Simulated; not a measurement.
# Lu5In6Rh5, r2SCAN: a self-consistent calculation at fixed positions

Program: an electronic-structure code (development build), plane waves with its own PAW datasets. The system is an isolated atom, molecule or cluster in a periodic box.

## Input

Lengths are in Å, energies in eV and positions fractional. Keys for the starting density, mixing and convergence are left out.

```yaml
crystal:
  lattice:
    - [16.796459, 0.0, 0.0]
    - [0.0, 16.796459, 0.0]
    - [0.0, 0.0, 16.796459]
  atoms:
    - { symbol: Lu, position: [0.46808219, 0.37554291, 0.32100643] }
    - { symbol: In, position: [0.424917865, 0.37554291, 0.6358959] }
    - { symbol: In, position: [0.632878576, 0.37554291, 0.440640409] }
    - { symbol: Rh, position: [0.589730888, 0.37554291, 0.597249561], spin: 1 }
    - { symbol: Rh, position: [0.381770176, 0.37554291, 0.479286748], spin: 1 }
    - { symbol: Lu, position: [0.292039289, 0.5, 0.576536309] }
    - { symbol: Lu, position: [0.46808219, 0.62445709, 0.32100643] }
    - { symbol: Lu, position: [0.5, 0.5, 0.5] }
    - { symbol: In, position: [0.335203614, 0.5, 0.380366021] }
    - { symbol: In, position: [0.424917865, 0.62445709, 0.6358959] }
    - { symbol: In, position: [0.632878576, 0.62445709, 0.440640409] }
    - { symbol: Rh, position: [0.586312014, 0.5, 0.341719682], spin: 1 }
    - { symbol: Rh, position: [0.589730888, 0.62445709, 0.597249561], spin: 1 }
    - { symbol: Rh, position: [0.381770176, 0.62445709, 0.479286748], spin: 1 }
    - { symbol: In, position: [0.543164325, 0.5, 0.696170288] }
    - { symbol: Lu, position: [0.707960711, 0.5, 0.576536309] }
kpoints:
  mp_grid: { grid: [1, 1, 1], shift: [0.0, 0.0, 0.0] }
magnetization:
  spin_polarized: true
scf:
  occupations: { method: fermi_dirac }
hamiltonian:
  pseudopotentials: { kind: paw }
  xc: r2scan
basis:
  ecutwfc: 500
```

## Result

- Free energy: -139454.3884 eV per cell, -8715.8993 eV per atom (its zero depends on the PAW datasets)
- Energy extrapolated to zero smearing: -139454.2385 eV per cell
- Valence electrons: 288
- k-points at the start of the run: 1
- Spin: collinear

Electrons near each atom are the smooth valence density's integral over a sphere (radii in Å: Lu 1.40, In 1.40, Rh 1.40). The spheres may overlap, only waves up to 11 Å⁻¹ are summed, and the values aren't ionic charges. The spin moments are the program's own, from other spheres that don't overlap.

| Atom | Electrons | Spin moment, μB |
|---|---|---|
| Lu 1 | 22.65 | -0.01 |
| In 2 | 11.41 | 0.03 |
| In 3 | 11.41 | 0.01 |
| Rh 4 | 16.09 | 0.07 |
| Rh 5 | 16.10 | 0.07 |
| Lu 6 | 22.65 | 0.07 |
| Lu 7 | 22.65 | -0.01 |
| Lu 8 | 22.81 | 0.00 |
| In 9 | 11.42 | 0.01 |
| In 10 | 11.41 | 0.03 |
| In 11 | 11.41 | 0.01 |
| Rh 12 | 16.10 | 0.05 |
| Rh 13 | 16.09 | 0.07 |
| Rh 14 | 16.10 | 0.07 |
| In 15 | 11.40 | 0.03 |
| Lu 16 | 22.68 | 0.01 |

Long-wave Fourier components of the smooth valence density, as its integral over the cell times exp(-iG·r), in electrons:

| h k l | d, Å | Re | Im |
|---|---|---|---|
| 0 0 1 | 16.797 | -213 | -7.44 |
| 0 1 0 | 16.797 | -234 | 0.00 |
| 1 0 0 | 16.797 | -212 | -6.02 |
| 0 1 1 | 11.877 | 174 | 2.07 |
| 0 1 -1 | 11.877 | 174 | -2.07 |
| 1 0 1 | 11.877 | 140 | 22.1 |
| 1 0 -1 | 11.877 | 159 | -13.7 |
| 1 1 0 | 11.877 | 168 | 3.92 |
| 1 -1 0 | 11.877 | 168 | 3.92 |
| 1 1 1 | 9.697 | -111 | -16.0 |
| 1 1 -1 | 9.697 | -127 | 8.88 |
| 1 -1 1 | 9.697 | -111 | -16.0 |
| 1 -1 -1 | 9.697 | -127 | 8.88 |
| 0 0 2 | 8.398 | 62.3 | -11.8 |

This state isn't known to be the ground state.
